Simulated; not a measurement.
# SnVFe2, PBE: a self-consistent calculation at fixed positions

Program: an electronic-structure code (development build), plane waves with its own PAW datasets. The cell matches entry 1523356 of the Crystallography Open Database, at 1.024 times its volume per atom.

## Input

Lengths are in Å, energies in eV and positions fractional. Keys for the starting density, mixing and convergence are left out.

```yaml
crystal:
  lattice:
    - [0.0, 3.002992, 3.002992]
    - [3.002992, 0.0, 3.002992]
    - [3.002992, 3.002992, 0.0]
  atoms:
    - { symbol: Sn, position: [0.0, 0.0, 0.0] }
    - { symbol: V, position: [0.5, 0.5, 0.5] }
    - { symbol: Fe, position: [0.25, 0.25, 0.25] }
    - { symbol: Fe, position: [0.75, 0.75, 0.75] }
kpoints:
  mp_grid: { grid: [5, 5, 5], shift: [0.0, 0.0, 0.0] }
magnetization:
  spin_polarized: false
scf:
  occupations: { method: fermi_dirac }
  lower_state_search: "off"
hamiltonian:
  pseudopotentials: { kind: paw }
  xc: pbe
basis:
  ecutwfc: 420
```

## Result

- Free energy: -17897.5526 eV per cell, -4474.3882 eV per atom (its zero depends on the PAW datasets)
- Energy extrapolated to zero smearing: -17897.4521 eV per cell
- Valence electrons: 59
- k-points at the start of the run: 10
- Spin: not polarised

Electrons near each atom are the smooth valence density's integral over a sphere (radii in Å: Sn 1.40, V 1.40, Fe 1.40). The spheres may overlap, only waves up to 11 Å⁻¹ are summed, and the values aren't ionic charges.

| Atom | Electrons |
|---|---|
| Sn 1 | 12.72 |
| V 2 | 12.33 |
| Fe 3 | 16.00 |
| Fe 4 | 16.00 |

Long-wave Fourier components of the smooth valence density, as the integral over the cell of the density times exp(-iG·r), in electrons:

| h k l | d, Å | Re | Im |
|---|---|---|---|
| 0 1 0 | 3.468 | -0.02 | 0.00 |
| 1 0 0 | 3.468 | -0.02 | 0.00 |
| 1 1 1 | 3.468 | -0.02 | 0.00 |
| 0 0 1 | 3.468 | -0.02 | 0.00 |
| 0 1 1 | 3.003 | -6.51 | 0.00 |
| 1 0 1 | 3.003 | -6.51 | 0.00 |
| 1 1 0 | 3.003 | -6.51 | 0.00 |
| 1 1 2 | 2.123 | 29.4 | 0.00 |
| 1 -1 0 | 2.123 | 29.4 | 0.00 |
| 0 1 -1 | 2.123 | 29.4 | 0.00 |
| 1 0 -1 | 2.123 | 29.4 | 0.00 |
| 1 2 1 | 2.123 | 29.4 | 0.00 |
| 2 1 1 | 2.123 | 29.4 | 0.00 |
| 1 2 2 | 1.811 | -0.45 | 0.00 |

This state isn't known to be the ground state. Spin polarisation was switched off, and a magnetic state may lie much lower.
